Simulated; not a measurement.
# Fe4O10P2, PBE +U: a self-consistent calculation at fixed positions

Program: an electronic-structure code (development build), plane waves with its own PAW datasets. The cell matches entry 1008736 of the Crystallography Open Database, at 0.962 times its volume per atom.

## Input

Lengths are in Å, energies in eV and positions fractional. Keys for the starting density, mixing and convergence are left out.

```yaml
crystal:
  lattice:
    - [-5.24663155, 3.73197458, 3.1786719]
    - [1.9558005, -3.73197458, 3.1786719]
    - [5.24663155, 3.73197458, -3.1786719]
  atoms:
    - { symbol: Fe, position: [0.5, 0.0, 0.5], spin: 4.0 }
    - { symbol: Fe, position: [0.5, 0.5, 0.0], spin: 4.0 }
    - { symbol: Fe, position: [0.5, 0.0, 0.0], spin: 4.0 }
    - { symbol: Fe, position: [0.0, 0.5, 0.0], spin: 4.0 }
    - { symbol: O, position: [0.696, 0.501, 0.317] }
    - { symbol: O, position: [0.816, 0.999, 0.695] }
    - { symbol: O, position: [0.304, 0.499, 0.683] }
    - { symbol: O, position: [0.184, 0.001, 0.305] }
    - { symbol: O, position: [0.177, 0.98, 0.783] }
    - { symbol: O, position: [0.803, 0.52, 0.697] }
    - { symbol: O, position: [0.823, 0.02, 0.217] }
    - { symbol: O, position: [0.197, 0.48, 0.303] }
    - { symbol: O, position: [0.3675, 0.75, 0.1175] }
    - { symbol: O, position: [0.6325, 0.25, 0.8825] }
    - { symbol: P, position: [0.1244, 0.25, 0.3744] }
    - { symbol: P, position: [0.8756, 0.75, 0.6256] }
kpoints:
  mp_grid: { grid: [4, 5, 4], shift: [0.5, 0.0, 0.5] }
magnetization:
  spin_polarized: true
scf:
  occupations: { method: fermi_dirac, width: 0.0805 }
hamiltonian:
  pseudopotentials: { kind: paw }
  xc: pbe
  hubbard:
    projectors: all-electron-ortho-atomic
    sites: [{ species: Fe, l: d, u: 6.27, j: 0.67 }]
basis:
  ecutwfc: 420
```

## Result

- Free energy: -25100.6975 eV per cell, -1568.7936 eV per atom (its zero depends on the PAW datasets)
- Energy extrapolated to zero smearing: -25100.6974 eV per cell
- Valence electrons: 134
- k-points at the start of the run: 40
- Spin: collinear
- Total spin moment of the cell: about 18.0 μB

Electrons near each atom are the smooth valence density's integral over a sphere (radii in Å: Fe 1.40, O 0.95, P 1.39). The spheres may overlap, only waves up to 11 Å⁻¹ are summed, and the values aren't ionic charges. The spin moments are the program's own, from other spheres that don't overlap.

| Atom | Electrons | Spin moment, μB |
|---|---|---|
| Fe 1 | 15.78 | 3.50 |
| Fe 2 | 15.78 | 3.50 |
| Fe 3 | 15.72 | 3.98 |
| Fe 4 | 15.72 | 3.98 |
| O 5 | 6.00 | 0.09 |
| O 6 | 6.00 | 0.09 |
| O 7 | 6.00 | 0.09 |
| O 8 | 6.00 | 0.09 |
| O 9 | 6.01 | 0.08 |
| O 10 | 6.01 | 0.08 |
| O 11 | 6.01 | 0.08 |
| O 12 | 6.01 | 0.08 |
| O 13 | 5.77 | 0.29 |
| O 14 | 5.77 | 0.29 |
| P 15 | 10.48 | 0.01 |
| P 16 | 10.48 | 0.01 |

Long-wave Fourier components of the smooth valence density, as the integral over the cell of the density times exp(-iG·r), in electrons:

| h k l | d, Å | Re | Im |
|---|---|---|---|
| 0 0 1 | 4.857 | 21.3 | 0.00 |
| 1 -1 0 | 4.857 | -21.3 | 0.00 |
| 1 0 0 | 4.840 | -21.2 | 0.00 |
| 0 1 -1 | 4.840 | -21.2 | 0.00 |
| 1 -1 1 | 3.732 | -0.69 | 0.00 |
| 1 0 -2 | 3.240 | -34.5 | 0.00 |
| 2 -1 -1 | 3.240 | -34.5 | 0.00 |
| 1 1 -2 | 3.225 | -34.9 | 0.00 |
| 2 0 -1 | 3.225 | 34.9 | 0.00 |
| 1 -1 -1 | 3.198 | -15.1 | 0.00 |
| 2 -1 0 | 3.188 | 15.3 | 0.00 |
| 0 1 -2 | 3.188 | -15.3 | 0.00 |
| 1 1 -1 | 3.179 | 13.7 | 0.00 |
| 2 0 -2 | 3.067 | 38.1 | 0.00 |

A later search on this cell and these settings reached a state 20 meV per atom lower, so the state above isn't the ground state.
